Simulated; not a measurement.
# Gd3Pd3Tl3, PBE: a self-consistent calculation at fixed positions

Program: an electronic-structure code (development build), plane waves with its own PAW datasets. The cell is a known structure type with other elements put in, then strained and with its atoms displaced. It was generated, and needn't be a real material.

## Input

Lengths are in Å, energies in eV and positions fractional. Keys for the starting density, mixing and convergence are left out.

```yaml
crystal:
  lattice:
    - [3.854271, 6.957003, -0.003213]
    - [-4.028844, 7.057793, -0.092191]
    - [0.044944, -0.027823, 4.064445]
  atoms:
    - { symbol: Gd, position: [0.613345, 0.40277, 0.480904], spin: 7.0 }
    - { symbol: Gd, position: [0.424558, 0.956618, 0.498637], spin: -7.0 }
    - { symbol: Gd, position: [0.987148, 0.589607, 0.490833], spin: 7.0 }
    - { symbol: Pd, position: [0.01339, 0.977157, 0.501864], spin: -1.0 }
    - { symbol: Pd, position: [0.306932, 0.335018, 0.98319], spin: 1.0 }
    - { symbol: Pd, position: [0.636845, 0.671546, 0.98879], spin: -1.0 }
    - { symbol: Tl, position: [0.205781, 0.756577, 0.059551] }
    - { symbol: Tl, position: [0.770578, 0.012355, 0.98765] }
    - { symbol: Tl, position: [0.014698, 0.245895, 0.043898] }
kpoints:
  mp_grid: { grid: [3, 3, 5], shift: [0.0, 0.0, 0.5] }
magnetization:
  spin_polarized: true
scf:
  occupations: { method: fermi_dirac, width: 0.0259 }
hamiltonian:
  pseudopotentials: { kind: paw }
  xc: pbe
basis:
  ecutwfc: 420
```

## Result

- Free energy: -83251.7614 eV per cell, -9250.1957 eV per atom (its zero depends on the PAW datasets)
- Energy extrapolated to zero smearing: -83251.7537 eV per cell
- Valence electrons: 147
- k-points at the start of the run: 23
- Spin: collinear
- Total spin moment of the cell: about 7.2 μB

Electrons near each atom are the smooth valence density's integral over a sphere (radii in Å: Gd 1.40, Pd 1.40, Tl 1.40). The spheres may overlap, only waves up to 11 Å⁻¹ are summed, and the values aren't ionic charges. The spin moments are the program's own, from other spheres that don't overlap.

| Atom | Electrons | Spin moment, μB |
|---|---|---|
| Gd 1 | 15.61 | 6.94 |
| Gd 2 | 15.64 | -6.91 |
| Gd 3 | 15.63 | 6.96 |
| Pd 4 | 17.51 | 0.01 |
| Pd 5 | 17.18 | -0.01 |
| Pd 6 | 17.27 | 0.00 |
| Tl 7 | 11.50 | 0.00 |
| Tl 8 | 11.39 | 0.00 |
| Tl 9 | 11.37 | 0.00 |

Long-wave Fourier components of the smooth valence density, as its integral over the cell times exp(-iG·r), in electrons:

| h k l | d, Å | Re | Im |
|---|---|---|---|
| 1 1 0 | 7.005 | 2.91 | -4.17 |
| 0 1 0 | 6.943 | 1.09 | 5.45 |
| 1 0 0 | 6.796 | 5.47 | -0.67 |
| 0 0 1 | 4.063 | 1.67 | -4.80 |
| 1 2 0 | 4.062 | 22.1 | -3.83 |
| 2 1 0 | 3.974 | 18.9 | 21.3 |
| 1 -1 0 | 3.940 | 14.5 | -5.16 |
| 0 1 -1 | 3.547 | -9.82 | -6.32 |
| 1 1 -1 | 3.535 | -7.85 | 7.20 |
| 1 0 1 | 3.507 | -9.85 | -7.73 |
| 2 2 0 | 3.503 | 11.3 | 5.18 |
| 1 1 1 | 3.495 | -12.3 | -1.55 |
| 0 2 0 | 3.471 | 9.84 | 9.70 |
| 1 0 -1 | 3.468 | -5.64 | -0.97 |

This state isn't known to be the ground state.
